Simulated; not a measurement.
# Li3N, HSE06: a self-consistent calculation at fixed positions

Program: an electronic-structure code (development build), plane waves with its own PAW datasets. The cell matches entry 4311893 of the Crystallography Open Database, at 1.013 times its volume per atom.

## Input

Lengths are in Å, energies in eV and positions fractional. Keys for the starting density, mixing and convergence are left out.

```yaml
crystal:
  lattice:
    - [1.846571, 3.198359, 0.0]
    - [-1.846581, 3.198359, 0.0]
    - [0.0, 0.0, 3.897738]
  atoms:
    - { symbol: Li, position: [0.0, 0.0, 0.5] }
    - { symbol: Li, position: [0.3333, 0.3334, 0.0] }
    - { symbol: Li, position: [0.6666, 0.6667, 0.0] }
    - { symbol: "N", position: [0.0, 0.0, 0.0] }
kpoints:
  mp_grid: { grid: [4, 4, 3], shift: [0, 0, 0] }
magnetization:
  spin_polarized: false
scf:
  occupations: { method: cold, width: 0.0115 }
hamiltonian:
  pseudopotentials: { kind: paw }
  xc: hse06
basis:
  ecutwfc: 420
```

## Result

The hybrid ran on the mesh above. Its free energy and density were then corrected to a 6×6×5 mesh, by adding the change that a PBE run showed between the two meshes.

- Free energy: -999.5246 eV per cell, -249.8811 eV per atom (its zero depends on the PAW datasets)
- Valence electrons: 14
- k-points at the start of the run: 14
- Spin: not polarised

Electrons near each atom are the smooth valence density's integral over a sphere (radii in Å: Li 1.40, N 1.02). The spheres may overlap, only waves up to 11 Å⁻¹ are summed, and the values aren't ionic charges.

| Atom | Electrons |
|---|---|
| Li 1 | 3.29 |
| Li 2 | 3.23 |
| Li 3 | 3.23 |
| N 4 | 4.76 |

Long-wave Fourier components of the smooth valence density, as its integral over the cell times exp(-iG·r), in electrons:

| h k l | d, Å | Re | Im |
|---|---|---|---|
| 0 0 1 | 3.898 | 6.57 | 0.00 |
| 0 1 0 | 3.198 | 3.84 | 0.00 |
| 1 0 0 | 3.198 | 3.84 | 0.00 |
| 1 1 0 | 3.198 | 3.83 | 0.00 |
| 0 1 1 | 2.473 | -0.57 | 0.00 |
| 0 1 -1 | 2.473 | -0.57 | 0.00 |
| 1 0 1 | 2.473 | -0.57 | 0.00 |
| 1 0 -1 | 2.473 | -0.57 | 0.00 |
| 1 1 1 | 2.473 | -0.56 | 0.00 |
| 1 1 -1 | 2.473 | -0.56 | 0.00 |
| 0 0 2 | 1.949 | 6.27 | 0.00 |
| 1 -1 0 | 1.847 | 5.89 | 0.00 |
| 1 2 0 | 1.847 | 5.89 | 0.00 |
| 2 1 0 | 1.847 | 5.89 | 0.00 |

This state isn't known to be the ground state.
